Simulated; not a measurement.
# P2Rh2S6, r2SCAN: a self-consistent calculation at fixed positions

Program: an electronic-structure code (development build), plane waves with its own PAW datasets. The cell is a known structure type with other elements put in, then strained and with its atoms displaced. It was generated, and needn't be a real material.

## Input

Lengths are in Å, energies in eV and positions fractional. Keys for the starting density, mixing and convergence are left out.

```yaml
crystal:
  lattice:
    - [5.978333, -0.248864, -0.09747]
    - [3.204731, -5.222284, -0.046748]
    - [2.123751, -0.081483, -6.735378]
  atoms:
    - { symbol: P, position: [0.044072, 0.001876, 0.832936] }
    - { symbol: P, position: [0.926843, 0.010017, 0.182292] }
    - { symbol: Rh, position: [0.320316, 0.349273, 0.006914] }
    - { symbol: Rh, position: [0.681599, 0.662977, 0.994185] }
    - { symbol: S, position: [0.761373, 0.999218, 0.753548] }
    - { symbol: S, position: [0.261147, 0.003908, 0.239553] }
    - { symbol: S, position: [0.429068, 0.669206, 0.741522] }
    - { symbol: S, position: [0.925619, 0.667918, 0.252977] }
    - { symbol: S, position: [0.606417, 0.320045, 0.245995] }
    - { symbol: S, position: [0.076571, 0.331784, 0.762441] }
kpoints:
  mp_grid: { grid: [4, 4, 3], shift: [0.5, 0.5, 0.0] }
magnetization:
  spin_polarized: false
scf:
  occupations: { method: fermi_dirac }
  lower_state_search: "off"
hamiltonian:
  pseudopotentials: { kind: paw }
  xc: r2scan
basis:
  ecutwfc: 500
```

## Result

- Free energy: -19785.3336 eV per cell, -1978.5334 eV per atom (its zero depends on the PAW datasets)
- Energy extrapolated to zero smearing: -19785.2570 eV per cell
- Valence electrons: 80
- k-points at the start of the run: 24
- Spin: not polarised

Electrons near each atom are the smooth valence density's integral over a sphere (radii in Å: P 1.39, Rh 1.40, S 1.32). The spheres may overlap, only waves up to 11 Å⁻¹ are summed, and the values aren't ionic charges.

| Atom | Electrons |
|---|---|
| P 1 | 5.49 |
| P 2 | 5.74 |
| Rh 3 | 16.04 |
| Rh 4 | 16.07 |
| S 5 | 5.51 |
| S 6 | 5.34 |
| S 7 | 5.38 |
| S 8 | 5.42 |
| S 9 | 5.76 |
| S 10 | 5.41 |

Long-wave Fourier components of the smooth valence density, as its integral over the cell times exp(-iG·r), in electrons:

| h k l | d, Å | Re | Im |
|---|---|---|---|
| 0 0 1 | 6.700 | 34.8 | -0.29 |
| 1 1 0 | 5.122 | -8.51 | 0.46 |
| 0 1 0 | 5.085 | -8.58 | 0.12 |
| 1 0 0 | 4.784 | -5.43 | 1.37 |
| 1 1 1 | 4.777 | -8.67 | 0.76 |
| 1 0 1 | 4.506 | -7.70 | 0.20 |
| 0 1 -1 | 4.056 | -10.2 | 0.14 |
| 0 1 1 | 4.045 | -12.8 | -0.36 |
| 1 1 -1 | 3.605 | -13.6 | 0.21 |
| 1 0 -1 | 3.477 | -8.39 | -0.10 |
| 0 0 2 | 3.350 | 2.87 | -0.09 |
| 1 1 2 | 3.260 | -11.9 | -0.01 |
| 1 0 2 | 3.173 | -12.5 | 0.41 |
| 1 2 0 | 3.017 | 24.6 | -1.78 |

This state isn't known to be the ground state.
